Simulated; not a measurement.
# Ga2, PBE: a self-consistent calculation at fixed positions

Program: an electronic-structure code (development build), plane waves with its own PAW datasets. The cell is a known structure type with other elements put in, then strained and with its atoms displaced. It was generated, and needn't be a real material.

## Input

Lengths are in Å, energies in eV and positions fractional. Keys for the starting density, mixing and convergence are left out.

```yaml
crystal:
  lattice:
    - [0.020953, 2.860931, 2.780174]
    - [2.808082, -0.016366, 2.817494]
    - [2.840662, 2.93083, -0.048946]
  atoms:
    - { symbol: Ga, position: [0.99443, 0.019888, 0.005068] }
    - { symbol: Ga, position: [0.2376, 0.31253, 0.15178] }
kpoints:
  mp_grid: { grid: [6, 6, 5], shift: [0.5, 0.0, 0.0] }
magnetization:
  spin_polarized: false
scf:
  occupations: { method: methfessel_paxton, width: 0.1303 }
  lower_state_search: "off"
hamiltonian:
  pseudopotentials: { kind: paw }
  xc: pbe
basis:
  ecutwfc: 420
```

## Result

- Free energy: -7565.1071 eV per cell, -3782.5535 eV per atom (its zero depends on the PAW datasets)
- Energy extrapolated to zero smearing: -7565.1068 eV per cell
- Valence electrons: 26
- k-points at the start of the run: 90
- Spin: not polarised

Electrons near each atom are the smooth valence density's integral over a sphere (radii in Å: Ga 1.40). The spheres may overlap, only waves up to 11 Å⁻¹ are summed, and the values aren't ionic charges.

| Atom | Electrons |
|---|---|
| Ga 1 | 12.13 |
| Ga 2 | 12.13 |

Long-wave Fourier components of the smooth valence density, as its integral over the cell times exp(-iG·r), in electrons:

| h k l | d, Å | Re | Im |
|---|---|---|---|
| 0 0 1 | 3.344 | 15.2 | -8.14 |
| 0 1 0 | 3.294 | 5.77 | -9.93 |
| 1 1 1 | 3.269 | 6.54 | 7.85 |
| 1 0 0 | 3.238 | 10.1 | -9.06 |
| 1 0 1 | 2.903 | 2.07 | -5.69 |
| 1 1 0 | 2.822 | 0.40 | 1.93 |
| 0 1 1 | 2.813 | 0.11 | -3.33 |
| 0 1 -1 | 2.055 | 10.8 | -6.67 |
| 1 1 2 | 2.039 | 11.2 | 4.52 |
| 1 -1 0 | 2.002 | 13.0 | 4.23 |
| 1 0 -1 | 1.996 | 12.9 | -3.11 |
| 2 1 1 | 1.994 | 13.2 | 1.95 |
| 1 2 1 | 1.989 | 13.4 | -2.29 |
| 1 0 2 | 1.765 | 0.20 | 1.35 |

This state isn't known to be the ground state.
